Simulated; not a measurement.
# Si2P2O10, r2SCAN: a self-consistent calculation at fixed positions

Program: an electronic-structure code (development build), plane waves with its own PAW datasets. The cell is a known structure type with other elements put in, at an estimated volume. It was generated, and needn't be a real material.

## Input

Lengths are in Å, energies in eV and positions fractional. Keys for the starting density, mixing and convergence are left out.

```yaml
crystal:
  lattice:
    - [3.209019, 3.795914, 0.0]
    - [3.209019, -3.795914, 0.0]
    - [2.908682, 0.0, -5.990182]
  atoms:
    - { symbol: Si, position: [0.0, 0.0, 0.0] }
    - { symbol: Si, position: [0.0, 0.0, 0.5] }
    - { symbol: P, position: [0.3348, 0.6652, 0.75] }
    - { symbol: P, position: [0.6652, 0.3348, 0.25] }
    - { symbol: O, position: [0.8635, 0.3133, 0.3746] }
    - { symbol: O, position: [0.6867, 0.1365, 0.1254] }
    - { symbol: O, position: [0.1365, 0.6867, 0.6254] }
    - { symbol: O, position: [0.3133, 0.8635, 0.8746] }
    - { symbol: O, position: [0.6288, 0.7408, 0.5988] }
    - { symbol: O, position: [0.2592, 0.3712, 0.9012] }
    - { symbol: O, position: [0.3712, 0.2592, 0.4012] }
    - { symbol: O, position: [0.7408, 0.6288, 0.0988] }
    - { symbol: O, position: [0.9105, 0.0895, 0.75] }
    - { symbol: O, position: [0.0895, 0.9105, 0.25] }
kpoints:
  mp_grid: { grid: [4, 4, 3], shift: [0.0, 0.0, 0.0] }
magnetization:
  spin_polarized: false
scf:
  occupations: { method: cold, width: 0.0219 }
  lower_state_search: "off"
hamiltonian:
  pseudopotentials: { kind: paw }
  xc: r2scan
basis:
  ecutwfc: 500
```

## Result

- Free energy: -8483.6964 eV per cell, -605.9783 eV per atom (its zero depends on the PAW datasets)
- Energy extrapolated to zero smearing: -8483.6967 eV per cell
- Valence electrons: 78
- k-points at the start of the run: 17
- Spin: not polarised

Electrons near each atom are the smooth valence density's integral over a sphere (radii in Å: Si 1.40, P 1.39, O 0.95). The spheres may overlap, only waves up to 11 Å⁻¹ are summed, and the values aren't ionic charges.

| Atom | Electrons |
|---|---|
| Si 1 | 5.13 |
| Si 2 | 5.13 |
| P 3 | 11.84 |
| P 4 | 11.84 |
| O 5 | 6.03 |
| O 6 | 6.03 |
| O 7 | 6.03 |
| O 8 | 6.03 |
| O 9 | 6.05 |
| O 10 | 6.05 |
| O 11 | 6.05 |
| O 12 | 6.05 |
| O 13 | 5.71 |
| O 14 | 5.71 |

Long-wave Fourier components of the smooth valence density, as its integral over the cell times exp(-iG·r), in electrons:

| h k l | d, Å | Re | Im |
|---|---|---|---|
| 0 1 0 | 4.596 | 4.85 | 0.00 |
| 1 0 0 | 4.596 | 4.85 | 0.00 |
| 0 1 1 | 4.474 | -11.0 | 0.00 |
| 1 0 1 | 4.474 | 11.0 | 0.00 |
| 1 -1 0 | 3.796 | 1.03 | 0.00 |
| 1 -1 1 | 3.206 | -14.2 | 0.00 |
| 1 -1 -1 | 3.206 | 14.2 | 0.00 |
| 0 1 -1 | 3.155 | 12.5 | 0.00 |
| 1 0 -1 | 3.155 | -12.5 | 0.00 |
| 0 1 2 | 3.039 | 9.64 | 0.00 |
| 1 0 2 | 3.039 | 9.64 | 0.00 |
| 0 0 2 | 2.995 | -4.76 | 0.00 |
| 1 1 0 | 2.887 | 8.82 | 0.00 |
| 1 1 2 | 2.769 | -10.2 | 0.00 |

This state isn't known to be the ground state.
